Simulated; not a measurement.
# Cr4O6, PBE: a self-consistent calculation at fixed positions

Program: an electronic-structure code (development build), plane waves with its own PAW datasets. The cell matches entry 1011067 of the Crystallography Open Database, at 1.000 times its volume per atom.

## Input

Lengths are in Å, energies in eV and positions fractional. Keys for the starting density, mixing and convergence are left out.

```yaml
crystal:
  lattice:
    - [5.35, 0.0, 0.0]
    - [3.06863, 4.38246, 0.0]
    - [3.06863, 1.59743, 4.08096]
  atoms:
    - { symbol: Cr, position: [0.1, 0.1, 0.1] }
    - { symbol: Cr, position: [0.4, 0.4, 0.4] }
    - { symbol: Cr, position: [0.9, 0.9, 0.9] }
    - { symbol: Cr, position: [0.6, 0.6, 0.6] }
    - { symbol: O, position: [0.7, 0.8, 0.25] }
    - { symbol: O, position: [0.25, 0.7, 0.8] }
    - { symbol: O, position: [0.8, 0.25, 0.7] }
    - { symbol: O, position: [0.3, 0.2, 0.75] }
    - { symbol: O, position: [0.75, 0.3, 0.2] }
    - { symbol: O, position: [0.2, 0.75, 0.3] }
kpoints:
  mp_grid: { grid: [5, 5, 5], shift: [0.0, 0.0, 0.0] }
magnetization:
  spin_polarized: false
scf:
  occupations: { method: fermi_dirac }
  lower_state_search: "off"
hamiltonian:
  pseudopotentials: { kind: paw }
  xc: pbe
basis:
  ecutwfc: 420
```

## Result

- Free energy: -16889.6256 eV per cell, -1688.9626 eV per atom (its zero depends on the PAW datasets)
- Energy extrapolated to zero smearing: -16889.5145 eV per cell
- Valence electrons: 92
- k-points at the start of the run: 19
- Spin: not polarised

Electrons near each atom are the smooth valence density's integral over a sphere (radii in Å: Cr 1.40, O 0.95). The spheres may overlap, only waves up to 11 Å⁻¹ are summed, and the values aren't ionic charges.

| Atom | Electrons |
|---|---|
| Cr 1 | 18.85 |
| Cr 2 | 18.85 |
| Cr 3 | 18.85 |
| Cr 4 | 18.85 |
| O 5 | 6.55 |
| O 6 | 6.55 |
| O 7 | 6.55 |
| O 8 | 6.55 |
| O 9 | 6.55 |
| O 10 | 6.55 |

Long-wave Fourier components of the smooth valence density, as its integral over the cell times exp(-iG·r), in electrons:

| h k l | d, Å | Re | Im |
|---|---|---|---|
| 0 1 1 | 3.620 | 21.8 | 0.00 |
| 1 0 1 | 3.620 | 21.8 | 0.00 |
| 1 1 0 | 3.620 | 21.8 | 0.00 |
| 1 2 1 | 2.659 | -35.2 | 0.00 |
| 1 1 2 | 2.659 | -35.2 | 0.00 |
| 2 1 1 | 2.659 | -35.2 | 0.00 |
| 1 0 -1 | 2.470 | 24.6 | 0.00 |
| 1 -1 0 | 2.470 | 24.6 | 0.00 |
| 0 1 -1 | 2.470 | 24.6 | 0.00 |
| 2 2 2 | 2.263 | -45.5 | 0.00 |
| 0 1 2 | 2.168 | -8.24 | 0.00 |
| 0 2 1 | 2.168 | 8.24 | 0.00 |
| 1 0 2 | 2.168 | 8.24 | 0.00 |
| 1 2 0 | 2.168 | -8.24 | 0.00 |

This state isn't known to be the ground state.
